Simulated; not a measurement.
# RhH, a composed functional: a self-consistent calculation at fixed positions

Program: an electronic-structure code (development build), plane waves with its own PAW datasets. The cell is a crystal's, with a point defect. It was generated, and needn't be a real material.

## Input

Lengths are in Å, energies in eV and positions fractional. Keys for the starting density, mixing and convergence are left out.

```yaml
crystal:
  lattice:
    - [2.338057, -0.022214, -0.025555]
    - [1.200167, -3.316045, -0.029693]
    - [0.027935, -0.013191, -2.661834]
  atoms:
    - { symbol: Rh, position: [0.113323, 0.76738, 0.776277] }
    - { symbol: H, position: [0.801484, 0.319104, 0.289513] }
kpoints:
  mp_grid: { grid: [8, 5, 7], shift: [0.0, 0.0, 0.0] }
magnetization:
  spin_polarized: false
scf:
  occupations: { method: methfessel_paxton, width: 0.0498 }
  lower_state_search: "off"
hamiltonian:
  pseudopotentials: { kind: paw }
  xc: { exchange: r2scan, correlation: pbe }
basis:
  ecutwfc: 500
```

## Result

- Free energy: -6428.9935 eV per cell, -3214.4968 eV per atom (its zero depends on the PAW datasets)
- Energy extrapolated to zero smearing: -6428.9934 eV per cell
- Valence electrons: 18
- k-points at the start of the run: 141
- Spin: not polarised

Electrons near each atom are the smooth valence density's integral over a sphere (radii in Å: Rh 1.40, H 0.66). The spheres may overlap, only waves up to 11 Å⁻¹ are summed, and the values aren't ionic charges.

| Atom | Electrons |
|---|---|
| Rh 1 | 16.36 |
| H 2 | 0.52 |

Long-wave Fourier components of the smooth valence density, as its integral over the cell times exp(-iG·r), in electrons:

| h k l | d, Å | Re | Im |
|---|---|---|---|
| 0 1 0 | 3.304 | 0.99 | 10.8 |
| 0 0 1 | 2.661 | 1.43 | 8.91 |
| 1 1 0 | 2.217 | 6.03 | 5.01 |
| 1 0 0 | 2.191 | 5.94 | -4.61 |
| 0 1 1 | 2.083 | -7.15 | 2.17 |
| 0 1 -1 | 2.063 | 7.38 | 0.33 |
| 1 1 1 | 1.723 | -3.08 | 4.17 |
| 1 0 1 | 1.705 | 4.12 | 3.11 |
| 1 1 -1 | 1.684 | 4.04 | -2.80 |
| 1 0 -1 | 1.678 | -2.80 | -4.18 |
| 0 2 0 | 1.652 | -4.79 | 1.19 |
| 1 2 0 | 1.618 | -2.93 | 3.54 |
| 1 -1 0 | 1.588 | -2.69 | -3.62 |
| 0 2 1 | 1.410 | -1.06 | -2.90 |

This state isn't known to be the ground state.
